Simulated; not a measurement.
# O2H2Li2Sc2Si4, a composed functional: a self-consistent calculation at fixed positions

Program: an electronic-structure code (development build), plane waves with its own PAW datasets. The cell is a stack of two films. It was generated, and needn't be a real material.

## Input

Lengths are in Å, energies in eV and positions fractional. Keys for the starting density, mixing and convergence are left out.

```yaml
crystal:
  lattice:
    - [3.537946, -0.017888, -0.039609]
    - [0.020382, -4.159165, 0.020087]
    - [-0.117215, -0.052169, 10.511405]
  atoms:
    - { symbol: O, position: [0.263761, 0.392788, 0.089821] }
    - { symbol: O, position: [0.748716, 0.983161, 0.260056] }
    - { symbol: H, position: [0.264005, 0.561536, 0.087235] }
    - { symbol: H, position: [0.74145, 0.737764, 0.260568] }
    - { symbol: Li, position: [0.267472, 0.146822, 0.25838] }
    - { symbol: Li, position: [0.753022, 0.173756, 0.087713] }
    - { symbol: Sc, position: [0.707452, 0.337343, 0.625322] }
    - { symbol: Sc, position: [0.240339, 0.347267, 0.916176] }
    - { symbol: Si, position: [0.753988, 0.851438, 0.437918] }
    - { symbol: Si, position: [0.229275, 0.842502, 0.720555] }
    - { symbol: Si, position: [0.253359, 0.834918, 0.533918] }
    - { symbol: Si, position: [0.726051, 0.839064, 0.813986] }
kpoints:
  mp_grid: { grid: [5, 4, 2], shift: [0.5, 0.0, 0.5] }
magnetization:
  spin_polarized: false
scf:
  occupations: { method: fermi_dirac }
  lower_state_search: "off"
hamiltonian:
  pseudopotentials: { kind: paw }
  xc: { exchange: { pbe: 0.85, b88: 0.15 }, correlation: lda }
basis:
  ecutwfc: 420
```

## Result

- Free energy: -8513.1566 eV per cell, -709.4297 eV per atom (its zero depends on the PAW datasets)
- Energy extrapolated to zero smearing: -8513.0936 eV per cell
- Valence electrons: 58
- k-points at the start of the run: 20
- Spin: not polarised

Electrons near each atom are the smooth valence density's integral over a sphere (radii in Å: O 0.95, H 0.66, Li 1.40, Sc 1.40, Si 1.40). The spheres may overlap, only waves up to 11 Å⁻¹ are summed, and the values aren't ionic charges.

| Atom | Electrons |
|---|---|
| O 1 | 6.27 |
| O 2 | 5.90 |
| H 3 | 2.09 |
| H 4 | 0.96 |
| Li 5 | 3.52 |
| Li 6 | 3.39 |
| Sc 7 | 9.70 |
| Sc 8 | 10.11 |
| Si 9 | 4.23 |
| Si 10 | 4.60 |
| Si 11 | 4.53 |
| Si 12 | 4.11 |

Long-wave Fourier components of the smooth valence density, as its integral over the cell times exp(-iG·r), in electrons:

| h k l | d, Å | Re | Im |
|---|---|---|---|
| 0 0 1 | 10.509 | 3.02 | 4.26 |
| 0 0 2 | 5.255 | -0.37 | -6.08 |
| 0 1 0 | 4.159 | -1.38 | -11.7 |
| 0 1 1 | 3.880 | -4.41 | -15.2 |
| 0 1 -1 | 3.854 | -7.97 | -0.13 |
| 1 0 0 | 3.537 | -2.30 | -0.19 |
| 0 0 3 | 3.503 | 2.76 | 9.71 |
| 1 0 -1 | 3.375 | -0.10 | -12.3 |
| 1 0 1 | 3.330 | 2.46 | -13.4 |
| 0 1 2 | 3.277 | -14.9 | 0.18 |
| 0 1 -2 | 3.245 | -3.41 | -8.50 |
| 1 0 -2 | 2.965 | -5.44 | -9.69 |
| 1 0 2 | 2.904 | 5.99 | -5.20 |
| 1 1 0 | 2.708 | -2.32 | 9.44 |

This state isn't known to be the ground state.
